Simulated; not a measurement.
# Bi6Te2S5, r2SCAN: a self-consistent calculation at fixed positions

Program: an electronic-structure code (development build), plane waves with its own PAW datasets. The cell is a known structure type with other elements put in, then strained and with its atoms displaced. It was generated, and needn't be a real material.

## Input

Lengths are in Å, energies in eV and positions fractional. Keys for the starting density, mixing and convergence are left out.

```yaml
crystal:
  lattice:
    - [2.119606, 3.702839, 0.066334]
    - [-2.068075, 3.673088, 0.063203]
    - [0.000395, -2.038965, 23.308908]
  atoms:
    - { symbol: Bi, position: [0.506938, 0.507288, 0.624897] }
    - { symbol: Bi, position: [0.418111, 0.40366, 0.343857] }
    - { symbol: Bi, position: [0.000976, 0.912487, 0.772214] }
    - { symbol: Bi, position: [0.080992, 0.063365, 0.222478] }
    - { symbol: Bi, position: [0.348552, 0.291812, 0.924166] }
    - { symbol: Bi, position: [0.724179, 0.742764, 0.055023] }
    - { symbol: Te, position: [0.879877, 0.837455, 0.571124] }
    - { symbol: Te, position: [0.186394, 0.10092, 0.434823] }
    - { symbol: S, position: [0.307289, 0.165265, 0.719538] }
    - { symbol: S, position: [0.762095, 0.766498, 0.287901] }
    - { symbol: S, position: [0.593081, 0.612844, 0.853793] }
    - { symbol: S, position: [0.325854, 0.397082, 0.151296] }
    - { symbol: S, position: [0.015872, 0.086004, 0.001732] }
kpoints:
  mp_grid: { grid: [5, 5, 1], shift: [0.0, 0.0, 0.0] }
magnetization:
  spin_polarized: false
scf:
  occupations: { method: fermi_dirac }
  lower_state_search: "off"
hamiltonian:
  pseudopotentials: { kind: paw }
  xc: r2scan
basis:
  ecutwfc: 500
```

## Result

- Free energy: -92984.2739 eV per cell, -7152.6365 eV per atom (its zero depends on the PAW datasets)
- Energy extrapolated to zero smearing: -92984.1422 eV per cell
- Valence electrons: 152
- k-points at the start of the run: 13
- Spin: not polarised

Electrons near each atom are the smooth valence density's integral over a sphere (radii in Å: Bi 1.40, Te 1.40, S 1.32). The spheres may overlap, only waves up to 11 Å⁻¹ are summed, and the values aren't ionic charges.

| Atom | Electrons |
|---|---|
| Bi 1 | 12.96 |
| Bi 2 | 12.74 |
| Bi 3 | 12.72 |
| Bi 4 | 12.65 |
| Bi 5 | 12.68 |
| Bi 6 | 12.68 |
| Te 7 | 14.29 |
| Te 8 | 14.00 |
| S 9 | 5.33 |
| S 10 | 5.40 |
| S 11 | 5.21 |
| S 12 | 5.16 |
| S 13 | 5.31 |

Long-wave Fourier components of the smooth valence density, as its integral over the cell times exp(-iG·r), in electrons:

| h k l | d, Å | Re | Im |
|---|---|---|---|
| 0 0 1 | 23.341 | -5.40 | 0.42 |
| 0 0 2 | 11.671 | -1.12 | 0.32 |
| 0 0 3 | 7.780 | 12.5 | 8.11 |
| 0 0 4 | 5.835 | -3.70 | -7.56 |
| 0 0 5 | 4.668 | 21.4 | 0.39 |
| 0 0 6 | 3.890 | -28.3 | 0.75 |
| 1 1 0 | 3.679 | 3.65 | 8.56 |
| 1 1 -1 | 3.674 | -1.34 | -9.10 |
| 1 0 0 | 3.662 | 3.21 | -11.0 |
| 1 0 -1 | 3.636 | 4.16 | 6.02 |
| 0 1 0 | 3.618 | 10.7 | -1.56 |
| 1 0 1 | 3.599 | -9.04 | 3.30 |
| 1 1 1 | 3.596 | -22.6 | 4.95 |
| 0 1 -1 | 3.594 | 6.79 | 0.50 |

This state isn't known to be the ground state.
